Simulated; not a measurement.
# H2Hf, r2SCAN: a self-consistent calculation at fixed positions

Program: an electronic-structure code (development build), plane waves with its own PAW datasets. The cell is strained, with displaced atoms. It was generated, and needn't be a real material.

## Input

Lengths are in Å, energies in eV and positions fractional. Keys for the starting density, mixing and convergence are left out.

```yaml
crystal:
  lattice:
    - [-1.701134, 1.71575, 2.128419]
    - [1.752505, -1.863141, 2.286937]
    - [1.716808, 1.878816, -2.245967]
  atoms:
    - { symbol: H, position: [0.765295, 0.265199, 0.513446] }
    - { symbol: H, position: [0.253625, 0.739486, 0.486827] }
    - { symbol: Hf, position: [0.003534, 0.014676, 0.015144] }
kpoints:
  mp_grid: { grid: [7, 6, 7], shift: [0.5, 0.0, 0.5] }
magnetization:
  spin_polarized: false
scf:
  occupations: { method: fermi_dirac }
  lower_state_search: "off"
hamiltonian:
  pseudopotentials: { kind: paw }
  xc: r2scan
basis:
  ecutwfc: 500
```

## Result

- Free energy: -15766.4714 eV per cell, -5255.4905 eV per atom (its zero depends on the PAW datasets)
- Energy extrapolated to zero smearing: -15766.4625 eV per cell
- Valence electrons: 28
- k-points at the start of the run: 148
- Spin: not polarised

Electrons near each atom are the smooth valence density's integral over a sphere (radii in Å: H 0.66, Hf 1.40). The spheres may overlap, only waves up to 11 Å⁻¹ are summed, and the values aren't ionic charges.

| Atom | Electrons |
|---|---|
| H 1 | 0.74 |
| H 2 | 0.74 |
| Hf 3 | 24.04 |

Long-wave Fourier components of the smooth valence density, as its integral over the cell times exp(-iG·r), in electrons:

| h k l | d, Å | Re | Im |
|---|---|---|---|
| 0 1 -1 | 2.877 | 16.9 | 0.05 |
| 0 1 0 | 2.758 | 16.2 | -1.51 |
| 1 0 0 | 2.697 | 16.1 | -0.36 |
| 1 0 -1 | 2.695 | 16.0 | 1.17 |
| 0 0 1 | 2.507 | 14.0 | -1.45 |
| 1 -1 0 | 2.482 | 13.9 | 1.12 |
| 1 1 -1 | 2.204 | 12.5 | -0.18 |
| 1 -1 1 | 1.794 | 11.3 | -0.30 |
| 1 -1 -1 | 1.734 | 10.6 | 1.60 |
| 0 2 -1 | 1.702 | 10.5 | -0.89 |
| 1 1 -2 | 1.679 | 10.3 | 0.67 |
| 1 1 0 | 1.632 | 9.78 | -1.09 |
| 2 0 -1 | 1.599 | 9.49 | 0.37 |
| 0 1 -2 | 1.528 | 8.15 | 0.80 |

This state isn't known to be the ground state.
